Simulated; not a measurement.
# Tm4Ge8, PBE: a self-consistent calculation at fixed positions

Program: an electronic-structure code (development build), plane waves with its own PAW datasets. The cell is strained, with displaced atoms. It was generated, and needn't be a real material.

## Input

Lengths are in Å, energies in eV and positions fractional. Keys for the starting density, mixing and convergence are left out.

```yaml
crystal:
  lattice:
    - [3.989115, -0.000357, 0.009127]
    - [1.995259, -7.820488, 0.021424]
    - [-0.01763, 0.016563, -7.747224]
  atoms:
    - { symbol: Tm, position: [0.095242, 0.811331, 0.370428] }
    - { symbol: Tm, position: [0.088798, 0.808855, 0.875008] }
    - { symbol: Tm, position: [0.862953, 0.21871, 0.148734] }
    - { symbol: Tm, position: [0.880152, 0.216895, 0.616253] }
    - { symbol: Ge, position: [0.75234, 0.51362, 0.374264] }
    - { symbol: Ge, position: [0.710406, 0.521806, 0.877524] }
    - { symbol: Ge, position: [0.231726, 0.488864, 0.134649] }
    - { symbol: Ge, position: [0.236824, 0.498267, 0.637535] }
    - { symbol: Ge, position: [0.415281, 0.108211, 0.36744] }
    - { symbol: Ge, position: [0.418303, 0.104857, 0.880484] }
    - { symbol: Ge, position: [0.572831, 0.905529, 0.123289] }
    - { symbol: Ge, position: [0.521964, 0.896119, 0.636018] }
kpoints:
  mp_grid: { grid: [5, 3, 3], shift: [0.5, 0.0, 0.0] }
magnetization:
  spin_polarized: false
scf:
  occupations: { method: fermi_dirac }
  lower_state_search: "off"
hamiltonian:
  pseudopotentials: { kind: paw }
  xc: pbe
basis:
  ecutwfc: 420
```

## Result

- Free energy: -86010.4306 eV per cell, -7167.5359 eV per atom (its zero depends on the PAW datasets)
- Energy extrapolated to zero smearing: -86009.7258 eV per cell
- Valence electrons: 204
- k-points at the start of the run: 23
- Spin: not polarised

Electrons near each atom are the smooth valence density's integral over a sphere (radii in Å: Tm 1.40, Ge 1.40). The spheres may overlap, only waves up to 11 Å⁻¹ are summed, and the values aren't ionic charges.

| Atom | Electrons |
|---|---|
| Tm 1 | 21.00 |
| Tm 2 | 21.03 |
| Tm 3 | 21.02 |
| Tm 4 | 20.96 |
| Ge 5 | 12.91 |
| Ge 6 | 12.84 |
| Ge 7 | 12.88 |
| Ge 8 | 12.86 |
| Ge 9 | 13.20 |
| Ge 10 | 13.11 |
| Ge 11 | 13.18 |
| Ge 12 | 13.10 |

Long-wave Fourier components of the smooth valence density, as the integral over the cell of the density times exp(-iG·r), in electrons:

| h k l | d, Å | Re | Im |
|---|---|---|---|
| 0 1 0 | 7.820 | 14.1 | -1.27 |
| 0 0 1 | 7.747 | -0.89 | -3.45 |
| 0 1 -1 | 5.516 | 5.32 | 4.00 |
| 0 1 1 | 5.492 | -4.37 | 2.22 |
| 0 2 0 | 3.910 | -3.89 | 6.87 |
| 0 0 2 | 3.874 | -8.74 | 1.13 |
| 1 1 0 | 3.865 | 14.4 | -2.21 |
| 1 0 0 | 3.865 | 14.5 | 1.43 |
| 0 2 -1 | 3.497 | 3.29 | -0.57 |
| 0 2 1 | 3.485 | 3.20 | 2.69 |
| 0 1 -2 | 3.477 | 42.7 | -3.50 |
| 1 1 -1 | 3.466 | -4.81 | 5.48 |
| 0 1 2 | 3.465 | -41.5 | 6.99 |
| 1 0 -1 | 3.463 | -8.65 | 4.78 |

This state isn't known to be the ground state. Spin polarisation was switched off, and a magnetic state may lie much lower.
